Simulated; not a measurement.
# AuLa, r2SCAN: a self-consistent calculation at fixed positions

Program: an electronic-structure code (development build), plane waves with its own PAW datasets. The cell is a crystal's, with a point defect. It was generated, and needn't be a real material.

## Input

Lengths are in Å, energies in eV and positions fractional. Keys for the starting density, mixing and convergence are left out.

```yaml
crystal:
  lattice:
    - [3.837982, -0.021552, 0.027394]
    - [-0.021552, 3.70836, -0.03168]
    - [0.027394, -0.03168, 3.692527]
  atoms:
    - { symbol: Au, position: [0.076637, 0.005501, 0.032335] }
    - { symbol: La, position: [0.451725, 0.547154, 0.524878] }
kpoints:
  mp_grid: { grid: [5, 5, 5], shift: [0.5, 0.0, 0.5] }
magnetization:
  spin_polarized: false
scf:
  occupations: { method: fermi_dirac }
  lower_state_search: "off"
hamiltonian:
  pseudopotentials: { kind: paw }
  xc: r2scan
basis:
  ecutwfc: 500
```

## Result

- Free energy: -19429.6024 eV per cell, -9714.8012 eV per atom (its zero depends on the PAW datasets)
- Energy extrapolated to zero smearing: -19429.5723 eV per cell
- Valence electrons: 30
- k-points at the start of the run: 63
- Spin: not polarised

Electrons near each atom are the smooth valence density's integral over a sphere (radii in Å: Au 1.40, La 1.40). The spheres may overlap, only waves up to 11 Å⁻¹ are summed, and the values aren't ionic charges.

| Atom | Electrons |
|---|---|
| Au 1 | 17.97 |
| La 2 | 8.26 |

Long-wave Fourier components of the smooth valence density, as its integral over the cell times exp(-iG·r), in electrons:

| h k l | d, Å | Re | Im |
|---|---|---|---|
| 1 0 0 | 3.837 | 7.08 | -8.26 |
| 0 1 0 | 3.708 | 8.61 | 1.12 |
| 0 0 1 | 3.692 | 8.18 | -1.94 |
| 1 -1 0 | 2.682 | 12.1 | -2.76 |
| 1 0 1 | 2.680 | 11.3 | -6.18 |
| 1 1 0 | 2.652 | 12.1 | -5.10 |
| 1 0 -1 | 2.642 | 12.7 | -1.48 |
| 0 1 -1 | 2.639 | 13.2 | 1.30 |
| 0 1 1 | 2.594 | 12.5 | -3.68 |
| 1 -1 1 | 2.193 | 4.55 | -5.76 |
| 1 1 -1 | 2.156 | 5.57 | -2.73 |
| 1 1 1 | 2.151 | 4.00 | -4.87 |
| 1 -1 -1 | 2.147 | 6.17 | -3.20 |
| 2 0 0 | 1.919 | 4.59 | -4.71 |

This state isn't known to be the ground state.
